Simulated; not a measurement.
# Pt3Gd, r2SCAN: a self-consistent calculation at fixed positions

Program: an electronic-structure code (development build), plane waves with its own PAW datasets. The cell is a known structure type with other elements put in, then strained and with its atoms displaced. It was generated, and needn't be a real material.

## Input

Lengths are in Å, energies in eV and positions fractional. Keys for the starting density, mixing and convergence are left out.

```yaml
crystal:
  lattice:
    - [4.248808, -0.011595, 0.004604]
    - [-0.011595, 4.232695, -0.000571]
    - [0.004604, -0.000571, 4.255357]
  atoms:
    - { symbol: Pt, position: [0.999224, 0.536031, 0.479291] }
    - { symbol: Pt, position: [0.542444, 0.031944, 0.449732] }
    - { symbol: Pt, position: [0.476132, 0.457515, 0.98123] }
    - { symbol: Gd, position: [0.957392, 0.034106, 0.013526] }
kpoints:
  mp_grid: { grid: [4, 4, 4], shift: [0.0, 0.5, 0.0] }
magnetization:
  spin_polarized: false
scf:
  occupations: { method: fermi_dirac }
  lower_state_search: standard
hamiltonian:
  pseudopotentials: { kind: paw }
  xc: r2scan
basis:
  ecutwfc: 500
```

## Result

- Free energy: -46950.9969 eV per cell, -11737.7492 eV per atom (its zero depends on the PAW datasets)
- Energy extrapolated to zero smearing: -46950.8585 eV per cell
- Valence electrons: 72
- k-points at the start of the run: 32
- Spin: not polarised

Electrons near each atom are the smooth valence density's integral over a sphere (radii in Å: Pt 1.40, Gd 1.40). The spheres may overlap, only waves up to 11 Å⁻¹ are summed, and the values aren't ionic charges.

| Atom | Electrons |
|---|---|
| Pt 1 | 16.90 |
| Pt 2 | 17.00 |
| Pt 3 | 16.95 |
| Gd 4 | 16.05 |

Long-wave Fourier components of the smooth valence density, as the integral over the cell of the density times exp(-iG·r), in electrons:

| h k l | d, Å | Re | Im |
|---|---|---|---|
| 0 0 1 | 4.255 | 0.10 | -5.65 |
| 1 0 0 | 4.249 | -0.39 | 5.21 |
| 0 1 0 | 4.233 | -0.30 | -6.16 |
| 1 0 1 | 3.010 | -0.10 | -1.93 |
| 1 -1 0 | 3.007 | -1.36 | 1.85 |
| 1 0 -1 | 3.003 | -2.80 | -1.35 |
| 0 1 -1 | 3.001 | 0.37 | -1.41 |
| 0 1 1 | 3.001 | -0.03 | -9.57 |
| 1 1 0 | 2.990 | 0.10 | 12.3 |
| 1 -1 1 | 2.458 | 33.3 | 8.57 |
| 1 -1 -1 | 2.454 | 32.4 | 0.17 |
| 1 1 1 | 2.448 | 33.3 | 2.06 |
| 1 1 -1 | 2.445 | 31.0 | -5.38 |
| 0 0 2 | 2.128 | 26.5 | 6.48 |

This state isn't known to be the ground state. Spin polarisation was switched off, and a magnetic state may lie much lower.
